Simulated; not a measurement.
# Ir4Ge8Yb4, PBE: a self-consistent calculation at fixed positions

Program: an electronic-structure code (development build), plane waves with its own PAW datasets. The cell is disordered. It was generated, and needn't be a real material.

## Input

Lengths are in Å, energies in eV and positions fractional. Keys for the starting density, mixing and convergence are left out.

```yaml
crystal:
  lattice:
    - [6.581718, 0.234372, 3.587088]
    - [0.448005, 7.406077, -1.307092]
    - [-1.126687, -0.256147, 5.315342]
  atoms:
    - { symbol: Ir, position: [0.426556, 0.783778, 0.140308] }
    - { symbol: Ir, position: [0.120204, 0.807101, 0.017892] }
    - { symbol: Ir, position: [0.000558, 0.491074, 0.047855] }
    - { symbol: Ir, position: [0.243747, 0.650106, 0.527623] }
    - { symbol: Ge, position: [0.685917, 0.683873, 0.734445] }
    - { symbol: Ge, position: [0.321116, 0.001049, 0.746212] }
    - { symbol: Ge, position: [0.284358, 0.372252, 0.682452] }
    - { symbol: Ge, position: [0.589674, 0.055609, 0.42223] }
    - { symbol: Ge, position: [0.95756, 0.755082, 0.453394] }
    - { symbol: Ge, position: [0.566215, 0.406409, 0.790803] }
    - { symbol: Yb, position: [0.635659, 0.051991, 0.905432] }
    - { symbol: Yb, position: [0.279766, 0.305059, 0.160583] }
    - { symbol: Ge, position: [0.999313, 0.065923, 0.893023] }
    - { symbol: Ge, position: [0.772905, 0.794291, 0.119679] }
    - { symbol: Yb, position: [0.947271, 0.115156, 0.431906] }
    - { symbol: Yb, position: [0.616964, 0.495722, 0.287226] }
kpoints:
  mp_grid: { grid: [3, 3, 4], shift: [0.0, 0.0, 0.0] }
magnetization:
  spin_polarized: false
scf:
  occupations: { method: fermi_dirac }
  lower_state_search: "off"
hamiltonian:
  pseudopotentials: { kind: paw }
  xc: pbe
basis:
  ecutwfc: 420
```

## Result

- Free energy: -137277.3836 eV per cell, -8579.8365 eV per atom (its zero depends on the PAW datasets)
- Energy extrapolated to zero smearing: -137277.1292 eV per cell
- Valence electrons: 276
- k-points at the start of the run: 19
- Spin: not polarised

Electrons near each atom are the smooth valence density's integral over a sphere (radii in Å: Ir 1.40, Ge 1.40, Yb 1.40). The spheres may overlap, only waves up to 11 Å⁻¹ are summed, and the values aren't ionic charges.

| Atom | Electrons |
|---|---|
| Ir 1 | 16.10 |
| Ir 2 | 16.39 |
| Ir 3 | 16.07 |
| Ir 4 | 16.15 |
| Ge 5 | 13.54 |
| Ge 6 | 13.33 |
| Ge 7 | 13.38 |
| Ge 8 | 13.29 |
| Ge 9 | 13.45 |
| Ge 10 | 13.33 |
| Yb 11 | 22.47 |
| Yb 12 | 22.38 |
| Ge 13 | 13.33 |
| Ge 14 | 13.52 |
| Yb 15 | 22.31 |
| Yb 16 | 22.32 |

Long-wave Fourier components of the smooth valence density, as its integral over the cell times exp(-iG·r), in electrons:

| h k l | d, Å | Re | Im |
|---|---|---|---|
| 0 1 0 | 7.317 | 8.04 | 8.96 |
| 1 0 0 | 7.173 | -9.71 | 0.12 |
| 1 1 0 | 5.310 | 3.75 | 23.0 |
| 0 0 1 | 5.066 | 19.6 | -11.7 |
| 1 -1 0 | 4.954 | 26.1 | 6.61 |
| 1 0 1 | 4.860 | -0.27 | -9.85 |
| 0 1 -1 | 4.724 | -0.43 | -15.1 |
| 1 -1 1 | 4.436 | -0.98 | -16.4 |
| 0 1 1 | 3.767 | 11.6 | 20.6 |
| 1 1 1 | 3.747 | -32.1 | -1.84 |
| 1 0 -1 | 3.664 | -9.56 | 6.08 |
| 0 2 0 | 3.659 | 12.7 | -9.76 |
| 1 1 -1 | 3.588 | -20.3 | -1.68 |
| 2 0 0 | 3.587 | 2.33 | -25.3 |

This state isn't known to be the ground state.
